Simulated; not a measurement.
# Cd8Sb8Ca4B2Pt4, a composed functional: a self-consistent calculation at fixed positions

Program: an electronic-structure code (development build), plane waves with its own PAW datasets. The cell is a stack of two films. It was generated, and needn't be a real material.

## Input

Lengths are in Å, energies in eV and positions fractional. Keys for the starting density, mixing and convergence are left out.

```yaml
crystal:
  lattice:
    - [4.813652, 0.008193, 0.002468]
    - [2.413921, 4.060384, -0.089304]
    - [0.018354, -0.7774, 35.084514]
  atoms:
    - { symbol: Cd, position: [0.01585, 0.100993, 0.163926] }
    - { symbol: Cd, position: [0.999846, 0.098463, 0.379364] }
    - { symbol: Cd, position: [0.990146, 0.111177, 0.601203] }
    - { symbol: Cd, position: [0.994231, 0.111711, 0.814999] }
    - { symbol: Cd, position: [0.328429, 0.450953, 0.109234] }
    - { symbol: Cd, position: [0.335239, 0.466624, 0.326905] }
    - { symbol: Cd, position: [0.346059, 0.437093, 0.541082] }
    - { symbol: Cd, position: [0.359208, 0.395241, 0.758978] }
    - { symbol: Sb, position: [0.002602, 0.108287, 0.079691] }
    - { symbol: Sb, position: [0.037817, 0.107139, 0.296666] }
    - { symbol: Sb, position: [0.013303, 0.12392, 0.512096] }
    - { symbol: Sb, position: [0.021751, 0.103601, 0.729228] }
    - { symbol: Sb, position: [0.334127, 0.443051, 0.194658] }
    - { symbol: Sb, position: [0.343902, 0.441524, 0.412075] }
    - { symbol: Sb, position: [0.338863, 0.44059, 0.629225] }
    - { symbol: Sb, position: [0.324617, 0.435523, 0.847139] }
    - { symbol: Ca, position: [0.661174, 0.786218, 0.024636] }
    - { symbol: Ca, position: [0.672261, 0.782908, 0.242588] }
    - { symbol: Ca, position: [0.657867, 0.788841, 0.462392] }
    - { symbol: Ca, position: [0.688262, 0.792149, 0.681754] }
    - { symbol: B, position: [0.266276, 0.260297, 0.897739] }
    - { symbol: B, position: [0.622985, 0.581303, 0.927856] }
    - { symbol: Pt, position: [0.084877, 0.09068, 0.966821] }
    - { symbol: Pt, position: [0.601168, 0.068131, 0.966829] }
    - { symbol: Pt, position: [0.934279, 0.896398, 0.916782] }
    - { symbol: Pt, position: [0.108341, 0.573992, 0.965896] }
kpoints:
  mp_grid: { grid: [4, 5, 1], shift: [0.5, 0.0, 0.0] }
magnetization:
  spin_polarized: false
scf:
  occupations: { method: fermi_dirac }
  lower_state_search: "off"
hamiltonian:
  pseudopotentials: { kind: paw }
  xc:
    exchange: { pbe: { weight: 1.0, kappa: 0.567, mu: 0.1967 } }
    correlation: pbesol
basis:
  ecutwfc: 420
```

## Result

- Free energy: -175194.3328 eV per cell, -6738.2436 eV per atom (its zero depends on the PAW datasets)
- Energy extrapolated to zero smearing: -175194.2076 eV per cell
- Valence electrons: 398
- k-points at the start of the run: 10
- Spin: not polarised

Electrons near each atom are the smooth valence density's integral over a sphere (radii in Å: Cd 1.40, Sb 1.40, Ca 1.40, B 1.15, Pt 1.40). The spheres may overlap, only waves up to 11 Å⁻¹ are summed, and the values aren't ionic charges.

| Atom | Electrons |
|---|---|
| Cd 1 | 18.69 |
| Cd 2 | 18.69 |
| Cd 3 | 18.68 |
| Cd 4 | 18.68 |
| Cd 5 | 18.69 |
| Cd 6 | 18.70 |
| Cd 7 | 18.68 |
| Cd 8 | 18.70 |
| Sb 9 | 13.16 |
| Sb 10 | 13.18 |
| Sb 11 | 13.19 |
| Sb 12 | 13.20 |
| Sb 13 | 13.20 |
| Sb 14 | 13.18 |
| Sb 15 | 13.18 |
| Sb 16 | 13.26 |
| Ca 17 | 8.70 |
| Ca 18 | 8.38 |
| Ca 19 | 8.39 |
| Ca 20 | 8.40 |
| B 21 | 2.41 |
| B 22 | 2.16 |
| Pt 23 | 17.92 |
| Pt 24 | 18.13 |
| Pt 25 | 17.84 |
| Pt 26 | 18.10 |

Long-wave Fourier components of the smooth valence density, as its integral over the cell times exp(-iG·r), in electrons:

| h k l | d, Å | Re | Im |
|---|---|---|---|
| 0 0 1 | 35.058 | 28.0 | 8.24 |
| 0 0 2 | 17.529 | 21.7 | 15.1 |
| 0 0 3 | 11.686 | 14.5 | 16.1 |
| 0 0 4 | 8.765 | -4.87 | 6.61 |
| 0 0 5 | 7.012 | 21.4 | 77.7 |
| 0 0 6 | 5.843 | 4.34 | 41.8 |
| 0 0 7 | 5.008 | -12.2 | 31.3 |
| 0 0 8 | 4.382 | -8.06 | 32.8 |
| 1 1 0 | 4.145 | 71.9 | 49.8 |
| 1 0 0 | 4.133 | 59.0 | -74.8 |
| 1 1 -1 | 4.127 | -4.41 | 20.2 |
| 1 0 1 | 4.115 | 10.5 | 13.9 |
| 1 1 1 | 4.106 | -27.7 | 11.5 |
| 1 0 -1 | 4.093 | 22.2 | 2.71 |

This state isn't known to be the ground state.
